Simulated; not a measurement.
# Sb4Cu2Pr2, a composed functional: a self-consistent calculation at fixed positions

Program: an electronic-structure code (development build), plane waves with its own PAW datasets. The cell is strained, with displaced atoms. It was generated, and needn't be a real material.

## Input

Lengths are in Å, energies in eV and positions fractional. Keys for the starting density, mixing and convergence are left out.

```yaml
crystal:
  lattice:
    - [4.223654, -0.052703, 0.02891]
    - [-0.052703, 4.490255, 0.010646]
    - [0.068247, 0.025131, 10.457916]
  atoms:
    - { symbol: Sb, position: [0.256328, 0.212942, 0.665302] }
    - { symbol: Sb, position: [0.767114, 0.716766, 0.323194] }
    - { symbol: Cu, position: [0.663936, 0.231678, 0.005107] }
    - { symbol: Cu, position: [0.209659, 0.713133, 0.980966] }
    - { symbol: Pr, position: [0.225535, 0.239864, 0.247911] }
    - { symbol: Pr, position: [0.743913, 0.794728, 0.728785] }
    - { symbol: Sb, position: [0.743273, 0.240744, 0.506859] }
    - { symbol: Sb, position: [0.239474, 0.731549, 0.490267] }
kpoints:
  mp_grid: { grid: [4, 4, 2], shift: [0.5, 0.0, 0.5] }
magnetization:
  spin_polarized: false
scf:
  occupations: { method: fermi_dirac }
  lower_state_search: standard
hamiltonian:
  pseudopotentials: { kind: paw }
  xc: { exchange: r2scan, correlation: pbesol }
basis:
  ecutwfc: 500
```

## Result

- Free energy: -53215.9357 eV per cell, -6651.9920 eV per atom (its zero depends on the PAW datasets)
- Energy extrapolated to zero smearing: -53215.6284 eV per cell
- Valence electrons: 124
- k-points at the start of the run: 16
- Spin: not polarised

Electrons near each atom are the smooth valence density's integral over a sphere (radii in Å: Sb 1.40, Cu 1.40, Pr 1.40). The spheres may overlap, only waves up to 11 Å⁻¹ are summed, and the values aren't ionic charges.

| Atom | Electrons |
|---|---|
| Sb 1 | 13.48 |
| Sb 2 | 13.40 |
| Cu 3 | 18.08 |
| Cu 4 | 18.07 |
| Pr 5 | 10.43 |
| Pr 6 | 10.53 |
| Sb 7 | 13.47 |
| Sb 8 | 13.44 |

Long-wave Fourier components of the smooth valence density, as its integral over the cell times exp(-iG·r), in electrons:

| h k l | d, Å | Re | Im |
|---|---|---|---|
| 0 0 1 | 10.457 | -6.39 | 0.77 |
| 0 0 2 | 5.229 | 26.4 | -0.33 |
| 0 1 0 | 4.489 | 0.64 | -0.62 |
| 1 0 0 | 4.223 | -2.38 | -1.74 |
| 0 1 1 | 4.133 | 0.35 | 4.77 |
| 0 1 -1 | 4.118 | -4.00 | -6.44 |
| 1 0 1 | 3.934 | 0.26 | -4.34 |
| 1 0 -1 | 3.897 | -9.91 | 0.05 |
| 0 0 3 | 3.486 | 32.8 | 6.16 |
| 0 1 2 | 3.414 | -25.2 | -6.76 |
| 0 1 -2 | 3.398 | 16.5 | 3.78 |
| 1 0 2 | 3.307 | -12.9 | 0.55 |
| 1 0 -2 | 3.264 | 2.68 | -4.90 |
| 1 -1 0 | 3.114 | -17.7 | -8.78 |

This state isn't known to be the ground state.
